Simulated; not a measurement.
# Zn6Bi2Ag2, PBE with spin-orbit coupling: a self-consistent calculation at fixed positions

Program: an electronic-structure code (development build), plane waves with its own PAW datasets. The cell is a known structure type with other elements put in, then strained and with its atoms displaced. It was generated, and needn't be a real material.

## Input

Lengths are in Å, energies in eV and positions fractional. Keys for the starting density, mixing and convergence are left out.

```yaml
crystal:
  lattice:
    - [6.074531, 0.102883, 0.11332]
    - [-2.948167, 5.042159, -0.083867]
    - [0.048531, -3.425652, 5.579037]
  atoms:
    - { symbol: Zn, position: [0.516999, 0.46268, 0.782332] }
    - { symbol: Zn, position: [0.307013, 0.843707, 0.77819] }
    - { symbol: Zn, position: [0.923225, 0.230114, 0.76448] }
    - { symbol: Zn, position: [0.46155, 0.514049, 0.206119] }
    - { symbol: Zn, position: [0.684254, 0.150675, 0.218171] }
    - { symbol: Zn, position: [0.054054, 0.763485, 0.223659] }
    - { symbol: Bi, position: [0.370951, 0.696453, 0.030826] }
    - { symbol: Bi, position: [0.650815, 0.282239, 0.958379] }
    - { symbol: Ag, position: [0.10453, 0.2517, 0.389955] }
    - { symbol: Ag, position: [0.880605, 0.764067, 0.617898] }
kpoints:
  mp_grid: { grid: [4, 4, 3], shift: [0.0, 0.5, 0.0] }
magnetization:
  noncollinear: true
  spin_orbit: true
scf:
  occupations: { method: fermi_dirac }
hamiltonian:
  pseudopotentials: { kind: paw_fr }
  xc: pbe
basis:
  ecutwfc: 420
```

## Result

- Free energy: -59954.9364 eV per cell, -5995.4936 eV per atom (its zero depends on the PAW datasets)
- Energy extrapolated to zero smearing: -59954.8919 eV per cell
- Valence electrons: 140
- k-points at the start of the run: 24
- Spin: spinor wavefunctions, with every site's spin moment under 0.01 μB

Electrons near each atom are the smooth valence density's integral over a sphere (radii in Å: Zn 1.40, Bi 1.40, Ag 1.40). The spheres may overlap, only waves up to 11 Å⁻¹ are summed, and the values aren't ionic charges.

| Atom | Electrons |
|---|---|
| Zn 1 | 12.19 |
| Zn 2 | 12.21 |
| Zn 3 | 12.05 |
| Zn 4 | 12.10 |
| Zn 5 | 12.37 |
| Zn 6 | 11.70 |
| Bi 7 | 14.30 |
| Bi 8 | 14.25 |
| Ag 9 | 18.20 |
| Ag 10 | 18.19 |

Long-wave Fourier components of the smooth valence density, as its integral over the cell times exp(-iG·r), in electrons:

| h k l | d, Å | Re | Im |
|---|---|---|---|
| 0 0 1 | 5.558 | 10.2 | 1.75 |
| 1 0 0 | 5.086 | 0.80 | 1.94 |
| 0 1 -1 | 4.885 | 0.07 | -0.69 |
| 1 -1 0 | 4.855 | 1.91 | 3.24 |
| 1 -1 1 | 4.449 | -16.9 | -0.63 |
| 1 0 -1 | 4.415 | -24.9 | 0.66 |
| 0 1 0 | 4.322 | -10.5 | -1.61 |
| 1 0 1 | 3.320 | -38.1 | -0.81 |
| 0 1 -2 | 3.244 | -33.8 | 0.38 |
| 1 -1 -1 | 3.177 | -31.1 | -0.73 |
| 2 -1 0 | 3.034 | 17.6 | -1.85 |
| 1 1 -1 | 3.007 | 18.5 | -0.78 |
| 1 -2 1 | 2.919 | 16.3 | 0.92 |
| 1 -1 2 | 2.847 | -12.0 | -0.69 |

This state isn't known to be the ground state.
